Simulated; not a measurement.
# CoO2H, a composed functional: a self-consistent calculation at fixed positions

Program: an electronic-structure code (development build), plane waves with its own PAW datasets. The cell is strained, with displaced atoms. It was generated, and needn't be a real material.

## Input

Lengths are in Å, energies in eV and positions fractional. Keys for the starting density, mixing and convergence are left out.

```yaml
crystal:
  lattice:
    - [2.905769, -0.023827, -0.013324]
    - [-1.473519, 2.514601, 0.023558]
    - [-1.480543, 0.876572, 4.555924]
  atoms:
    - { symbol: Co, position: [0.987634, 0.010718, 0.989454] }
    - { symbol: O, position: [0.419425, 0.608623, 0.217131] }
    - { symbol: O, position: [0.576778, 0.381459, 0.786283] }
    - { symbol: H, position: [0.492549, 0.489013, 0.496005] }
kpoints:
  mp_grid: { grid: [7, 7, 4], shift: [0.0, 0.0, 0.5] }
magnetization:
  spin_polarized: false
scf:
  occupations: { method: gaussian, width: 0.0414 }
  lower_state_search: "off"
hamiltonian:
  pseudopotentials: { kind: paw }
  xc:
    exchange: { pbe: { weight: 1.0, kappa: 0.524, mu: 0.1314 } }
    correlation: lyp
basis:
  ecutwfc: 420
```

## Result

- Free energy: -6225.2103 eV per cell, -1556.3026 eV per atom (its zero depends on the PAW datasets)
- Energy extrapolated to zero smearing: -6225.2103 eV per cell
- Valence electrons: 30
- k-points at the start of the run: 98
- Spin: not polarised

Electrons near each atom are the smooth valence density's integral over a sphere (radii in Å: Co 1.39, O 0.95, H 0.66). The spheres may overlap, only waves up to 11 Å⁻¹ are summed, and the values aren't ionic charges.

| Atom | Electrons |
|---|---|
| Co 1 | 17.66 |
| O 2 | 5.68 |
| O 3 | 5.71 |
| H 4 | 0.67 |

Long-wave Fourier components of the smooth valence density, as the integral over the cell of the density times exp(-iG·r), in electrons:

| h k l | d, Å | Re | Im |
|---|---|---|---|
| 0 0 1 | 4.543 | 16.1 | 0.91 |
| 1 -1 -1 | 2.495 | 4.40 | 0.96 |
| 0 1 0 | 2.455 | 5.00 | -0.96 |
| 1 0 0 | 2.454 | 4.05 | 0.77 |
| 1 -1 0 | 2.361 | 13.7 | 1.51 |
| 0 1 1 | 2.359 | 14.7 | 0.09 |
| 1 0 -1 | 2.344 | 13.2 | 0.17 |
| 0 0 2 | 2.272 | 4.44 | 1.55 |
| 1 -1 -2 | 2.046 | 5.66 | 0.10 |
| 1 0 1 | 2.012 | 5.90 | 1.40 |
| 0 1 -1 | 2.004 | 4.99 | -1.47 |
| 0 1 2 | 1.856 | 13.8 | 0.60 |
| 1 0 -2 | 1.841 | 13.8 | -0.31 |
| 1 -1 1 | 1.841 | 13.6 | 1.71 |

This state isn't known to be the ground state. Spin polarisation was switched off, and a magnetic state may lie much lower.
